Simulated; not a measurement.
# SrAu5, a composed functional: a self-consistent calculation at fixed positions

Program: an electronic-structure code (development build), plane waves with its own PAW datasets. The cell matches entry 1510572 of the Crystallography Open Database, at 0.974 times its volume per atom.

## Input

Lengths are in Å, energies in eV and positions fractional. Keys for the starting density, mixing and convergence are left out.

```yaml
crystal:
  lattice:
    - [2.789202, 4.831036, 0.0]
    - [-2.789202, 4.831036, 0.0]
    - [0.0, 0.0, 4.576136]
  atoms:
    - { symbol: Sr, position: [0.0, 0.0, 0.0] }
    - { symbol: Au, position: [0.3333, 0.3334, 0.0] }
    - { symbol: Au, position: [0.6666, 0.6667, 0.0] }
    - { symbol: Au, position: [0.5, 0.5, 0.5] }
    - { symbol: Au, position: [0.5, 0.0, 0.5] }
    - { symbol: Au, position: [0.0, 0.5, 0.5] }
kpoints:
  mp_grid: { grid: [2, 2, 2], shift: [0, 0, 0] }
magnetization:
  spin_polarized: false
scf:
  occupations: { method: fermi_dirac, width: 0.0353 }
hamiltonian:
  pseudopotentials: { kind: paw }
  xc:
    exchange: pbe
    correlation: pbe
    exx: { coeff: 0.485, omega: 0.223 }
basis:
  ecutwfc: 420
```

## Result

The hybrid ran on the mesh above. Its free energy and density were then corrected to a 4×4×4 mesh, by adding the change that a PBE run showed between the two meshes.

- Free energy: -69327.2761 eV per cell, -11554.5460 eV per atom (its zero depends on the PAW datasets)
- Valence electrons: 105
- k-points at the start of the run: 6
- Spin: not polarised

Electrons near each atom are the smooth valence density's integral over a sphere (radii in Å: Sr 1.40, Au 1.40). The spheres may overlap, only waves up to 11 Å⁻¹ are summed, and the values aren't ionic charges.

| Atom | Electrons |
|---|---|
| Sr 1 | 7.96 |
| Au 2 | 17.97 |
| Au 3 | 17.97 |
| Au 4 | 18.00 |
| Au 5 | 17.98 |
| Au 6 | 17.98 |

Long-wave Fourier components of the smooth valence density, as its integral over the cell times exp(-iG·r), in electrons:

| h k l | d, Å | Re | Im |
|---|---|---|---|
| 1 0 0 | 4.831 | -24.4 | 0.00 |
| 0 1 0 | 4.831 | -24.4 | 0.00 |
| 1 1 0 | 4.831 | -24.4 | 0.00 |
| 0 0 1 | 4.576 | -8.60 | 0.00 |
| 1 0 1 | 3.322 | 5.14 | 0.00 |
| 1 0 -1 | 3.322 | 5.14 | 0.00 |
| 0 1 1 | 3.322 | 5.14 | 0.00 |
| 0 1 -1 | 3.322 | 5.14 | 0.00 |
| 1 1 1 | 3.322 | 5.10 | 0.00 |
| 1 1 -1 | 3.322 | 5.10 | 0.00 |
| 1 -1 0 | 2.789 | 15.1 | 0.01 |
| 1 2 0 | 2.789 | 15.1 | -0.01 |
| 2 1 0 | 2.789 | 15.1 | 0.01 |
| 2 0 0 | 2.416 | 22.0 | -0.01 |

This state isn't known to be the ground state.
